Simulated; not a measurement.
# Mn4Ir4, revPBE with spin-orbit coupling: a self-consistent calculation at fixed positions

Program: an electronic-structure code (development build), plane waves with its own PAW datasets. The cell is strained, with displaced atoms. It was generated, and needn't be a real material.

## Input

Lengths are in Å, energies in eV and positions fractional. Keys for the starting density, mixing and convergence are left out.

```yaml
crystal:
  lattice:
    - [3.947027, -0.033342, 0.043103]
    - [0.007391, 4.000131, 3.60267]
    - [0.074075, -4.028734, 3.632938]
  atoms:
    - { symbol: Mn, position: [0.000216, 0.509803, 0.00132] }
    - { symbol: Mn, position: [0.993651, 0.996013, 0.492578] }
    - { symbol: Mn, position: [0.490861, 0.242032, 0.254156] }
    - { symbol: Mn, position: [0.49445, 0.746154, 0.742573] }
    - { symbol: Ir, position: [0.998743, 0.995601, 0.995359] }
    - { symbol: Ir, position: [0.998179, 0.493692, 0.501946] }
    - { symbol: Ir, position: [0.49021, 0.741295, 0.243131] }
    - { symbol: Ir, position: [0.49809, 0.262733, 0.749819] }
kpoints:
  mp_grid: { grid: [5, 4, 4], shift: [0.5, 0.0, 0.5] }
magnetization:
  noncollinear: true
  spin_orbit: true
scf:
  occupations: { method: fermi_dirac }
hamiltonian:
  pseudopotentials: { kind: paw_fr }
  xc: revpbe
basis:
  ecutwfc: 420
```

## Result

- Free energy: -63515.6207 eV per cell, -7939.4526 eV per atom (its zero depends on the PAW datasets)
- Energy extrapolated to zero smearing: -63515.3888 eV per cell
- Valence electrons: 128
- k-points at the start of the run: 40
- Spin: spinor wavefunctions, with every site's spin moment under 0.01 μB

Electrons near each atom are the smooth valence density's integral over a sphere (radii in Å: Mn 1.40, Ir 1.40). The spheres may overlap, only waves up to 11 Å⁻¹ are summed, and the values aren't ionic charges.

| Atom | Electrons |
|---|---|
| Mn 1 | 14.68 |
| Mn 2 | 14.60 |
| Mn 3 | 14.62 |
| Mn 4 | 14.65 |
| Ir 5 | 15.93 |
| Ir 6 | 15.98 |
| Ir 7 | 15.97 |
| Ir 8 | 15.95 |

Long-wave Fourier components of the smooth valence density, as its integral over the cell times exp(-iG·r), in electrons:

| h k l | d, Å | Re | Im |
|---|---|---|---|
| 0 0 1 | 5.394 | -0.36 | -0.13 |
| 0 1 0 | 5.354 | -1.54 | 1.01 |
| 0 1 -1 | 4.014 | 0.01 | 3.06 |
| 1 0 0 | 3.946 | 0.04 | -1.32 |
| 0 1 1 | 3.617 | 0.29 | 0.08 |
| 1 0 1 | 3.228 | -0.39 | -0.67 |
| 1 1 0 | 3.184 | 1.42 | 1.22 |
| 1 -1 0 | 3.168 | 0.87 | -0.35 |
| 1 0 -1 | 3.144 | 1.11 | -0.28 |
| 1 -1 1 | 2.838 | -2.67 | -0.48 |
| 1 1 -1 | 2.791 | -2.84 | -0.41 |
| 0 0 2 | 2.697 | 0.03 | -0.14 |
| 1 1 1 | 2.696 | 0.10 | 1.53 |
| 0 2 0 | 2.677 | 0.10 | -0.52 |

This state isn't known to be the ground state.
